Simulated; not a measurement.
# PO4Y, PBE: a self-consistent calculation at fixed positions

Program: an electronic-structure code (development build), plane waves with its own PAW datasets. The system is an isolated atom, molecule or cluster in a periodic box.

## Input

Lengths are in Å, energies in eV and positions fractional. Keys for the starting density, mixing and convergence are left out.

```yaml
crystal:
  lattice:
    - [14.590123, 0.0, 0.0]
    - [0.0, 14.590123, 0.0]
    - [0.0, 0.0, 14.590123]
  atoms:
    - { symbol: P, position: [0.5, 0.5, 0.5] }
    - { symbol: O, position: [0.5, 0.587302579, 0.441920844] }
    - { symbol: O, position: [0.587302579, 0.5, 0.558079156] }
    - { symbol: O, position: [0.412697421, 0.5, 0.558079156] }
    - { symbol: "Y", position: [0.265315648, 0.5, 0.602977228] }
    - { symbol: O, position: [0.5, 0.412697421, 0.441920844] }
kpoints:
  mp_grid: { grid: [1, 1, 1], shift: [0.0, 0.0, 0.0] }
magnetization:
  spin_polarized: false
scf:
  occupations: { method: fermi_dirac }
  lower_state_search: "off"
hamiltonian:
  pseudopotentials: { kind: paw }
  xc: pbe
basis:
  ecutwfc: 420
```

## Result

- Free energy: -6869.1595 eV per cell, -1144.8599 eV per atom (its zero depends on the PAW datasets)
- Energy extrapolated to zero smearing: -6868.9852 eV per cell
- Valence electrons: 40
- k-points at the start of the run: 1
- Spin: not polarised

Electrons near each atom are the smooth valence density's integral over a sphere (radii in Å: P 1.39, O 0.95, Y 1.40). The spheres may overlap, only waves up to 11 Å⁻¹ are summed, and the values aren't ionic charges.

| Atom | Electrons |
|---|---|
| P 1 | 9.92 |
| O 2 | 5.71 |
| O 3 | 5.70 |
| O 4 | 5.84 |
| Y 5 | 8.59 |
| O 6 | 5.71 |

Long-wave Fourier components of the smooth valence density, as its integral over the cell times exp(-iG·r), in electrons:

| h k l | d, Å | Re | Im |
|---|---|---|---|
| 0 0 1 | 14.590 | -35.4 | 5.88 |
| 0 1 0 | 14.590 | -37.2 | 0.00 |
| 1 0 0 | 14.590 | -28.4 | -9.73 |
| 0 1 1 | 10.317 | 32.8 | -6.32 |
| 0 1 -1 | 10.317 | 32.8 | 6.32 |
| 1 0 1 | 10.317 | 31.7 | 7.59 |
| 1 0 -1 | 10.317 | 20.4 | 7.39 |
| 1 1 0 | 10.317 | 25.9 | 9.38 |
| 1 -1 0 | 10.317 | 25.9 | 9.38 |
| 1 1 1 | 8.424 | -29.3 | -6.68 |
| 1 1 -1 | 8.424 | -18.4 | -7.77 |
| 1 -1 1 | 8.424 | -29.3 | -6.68 |
| 1 -1 -1 | 8.424 | -18.4 | -7.77 |
| 0 0 2 | 7.295 | 23.8 | -8.43 |

This state isn't known to be the ground state.
